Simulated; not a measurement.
# Sb4Os2, PBE: a self-consistent calculation at fixed positions

Program: an electronic-structure code (development build), plane waves with its own PAW datasets. The cell is strained, with displaced atoms. It was generated, and needn't be a real material.

## Input

Lengths are in Å, energies in eV and positions fractional. Keys for the starting density, mixing and convergence are left out.

```yaml
crystal:
  lattice:
    - [5.74102, -0.11534, -0.141728]
    - [-0.129797, 6.501555, 0.038333]
    - [-0.076618, 0.018414, 3.123458]
  atoms:
    - { symbol: Sb, position: [0.193029, 0.355538, 0.015234] }
    - { symbol: Sb, position: [0.821113, 0.642192, 0.989752] }
    - { symbol: Sb, position: [0.686508, 0.135392, 0.489334] }
    - { symbol: Sb, position: [0.32527, 0.849734, 0.524583] }
    - { symbol: Os, position: [0.011204, 0.989983, 0.995579] }
    - { symbol: Os, position: [0.503038, 0.50125, 0.480621] }
kpoints:
  mp_grid: { grid: [3, 3, 6], shift: [0.0, 0.5, 0.5] }
magnetization:
  spin_polarized: false
scf:
  occupations: { method: fermi_dirac }
  lower_state_search: "off"
hamiltonian:
  pseudopotentials: { kind: paw }
  xc: pbe
basis:
  ecutwfc: 420
```

## Result

- Free energy: -48705.4643 eV per cell, -8117.5774 eV per atom (its zero depends on the PAW datasets)
- Energy extrapolated to zero smearing: -48705.4561 eV per cell
- Valence electrons: 92
- k-points at the start of the run: 27
- Spin: not polarised

Electrons near each atom are the smooth valence density's integral over a sphere (radii in Å: Sb 1.40, Os 1.40). The spheres may overlap, only waves up to 11 Å⁻¹ are summed, and the values aren't ionic charges.

| Atom | Electrons |
|---|---|
| Sb 1 | 13.51 |
| Sb 2 | 13.52 |
| Sb 3 | 13.38 |
| Sb 4 | 13.48 |
| Os 5 | 15.26 |
| Os 6 | 15.35 |

Long-wave Fourier components of the smooth valence density, as its integral over the cell times exp(-iG·r), in electrons:

| h k l | d, Å | Re | Im |
|---|---|---|---|
| 0 1 0 | 6.497 | 0.00 | 1.65 |
| 1 0 0 | 5.732 | -0.80 | -0.75 |
| 1 -1 0 | 4.386 | 13.1 | -0.48 |
| 1 1 0 | 4.216 | 12.3 | 0.49 |
| 0 2 0 | 3.249 | 11.1 | 0.64 |
| 0 0 1 | 3.120 | 0.14 | -0.40 |
| 1 -2 0 | 2.876 | -30.2 | 1.03 |
| 2 0 0 | 2.866 | -5.47 | 0.33 |
| 0 1 1 | 2.824 | -6.34 | 1.83 |
| 0 1 -1 | 2.802 | -1.31 | -1.84 |
| 1 0 -1 | 2.799 | 30.2 | -2.25 |
| 1 2 0 | 2.780 | 29.4 | 1.28 |
| 1 0 1 | 2.686 | 29.7 | -0.47 |
| 2 -1 0 | 2.662 | 18.8 | -3.29 |

This state isn't known to be the ground state.
